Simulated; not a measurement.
# Ca2Cl2F2Br3PbCs, a composed functional: a self-consistent calculation at fixed positions

Program: an electronic-structure code (development build), plane waves with its own PAW datasets. The cell is a stack of two films. It was generated, and needn't be a real material.

## Input

Lengths are in Å, energies in eV and positions fractional. Keys for the starting density, mixing and convergence are left out.

```yaml
crystal:
  lattice:
    - [5.690465, 0.033902, 0.0277]
    - [-0.037809, -6.38059, -0.090524]
    - [0.043765, 0.128244, 9.27964]
  atoms:
    - { symbol: Ca, position: [0.889371, 0.200771, 0.234696] }
    - { symbol: Ca, position: [0.39204, 0.822294, 0.227495] }
    - { symbol: Cl, position: [0.864725, 0.681273, 0.236914] }
    - { symbol: Cl, position: [0.411491, 0.376114, 0.233818] }
    - { symbol: F, position: [0.135509, 0.015778, 0.073518] }
    - { symbol: F, position: [0.622936, 0.001312, 0.075669] }
    - { symbol: Br, position: [0.225016, 0.136144, 0.80329] }
    - { symbol: Br, position: [0.25268, 0.631597, 0.507839] }
    - { symbol: Br, position: [0.754439, 0.125761, 0.498127] }
    - { symbol: Pb, position: [0.225751, 0.128718, 0.503688] }
    - { symbol: Cs, position: [0.749163, 0.633009, 0.807696] }
kpoints:
  mp_grid: { grid: [3, 3, 2], shift: [0.5, 0.0, 0.5] }
magnetization:
  spin_polarized: false
scf:
  occupations: { method: gaussian, width: 0.2772 }
  lower_state_search: "off"
hamiltonian:
  pseudopotentials: { kind: paw }
  xc: { exchange: r2scan, correlation: pbe }
basis:
  ecutwfc: 500
```

## Result

- Free energy: -33429.5427 eV per cell, -3039.0493 eV per atom (its zero depends on the PAW datasets)
- Energy extrapolated to zero smearing: -33429.5427 eV per cell
- Valence electrons: 92
- k-points at the start of the run: 9
- Spin: not polarised

Electrons near each atom are the smooth valence density's integral over a sphere (radii in Å: Ca 1.40, Cl 1.28, F 0.96, Br 1.40, Pb 1.40, Cs 1.40). The spheres may overlap, only waves up to 11 Å⁻¹ are summed, and the values aren't ionic charges.

| Atom | Electrons |
|---|---|
| Ca 1 | 8.38 |
| Ca 2 | 8.36 |
| Cl 3 | 6.26 |
| Cl 4 | 6.28 |
| F 5 | 6.72 |
| F 6 | 6.73 |
| Br 7 | 6.03 |
| Br 8 | 6.12 |
| Br 9 | 6.25 |
| Pb 10 | 11.88 |
| Cs 11 | 6.67 |

Long-wave Fourier components of the smooth valence density, as its integral over the cell times exp(-iG·r), in electrons:

| h k l | d, Å | Re | Im |
|---|---|---|---|
| 0 0 1 | 9.277 | -4.95 | -23.6 |
| 0 1 0 | 6.378 | 20.4 | -7.59 |
| 1 0 0 | 5.690 | 1.01 | -9.30 |
| 0 1 -1 | 5.326 | 4.18 | 13.3 |
| 0 1 1 | 5.189 | 4.39 | 1.79 |
| 1 0 1 | 4.871 | -0.81 | 12.3 |
| 1 0 -1 | 4.830 | -3.55 | 8.20 |
| 0 0 2 | 4.638 | -5.02 | -10.1 |
| 1 -1 0 | 4.271 | 7.38 | -1.26 |
| 1 1 0 | 4.222 | -2.86 | -13.1 |
| 1 -1 1 | 3.918 | 8.93 | 6.53 |
| 1 1 -1 | 3.859 | -4.57 | 7.19 |
| 1 -1 -1 | 3.842 | -8.08 | -10.2 |
| 1 1 1 | 3.826 | -1.31 | -10.3 |

This state isn't known to be the ground state.
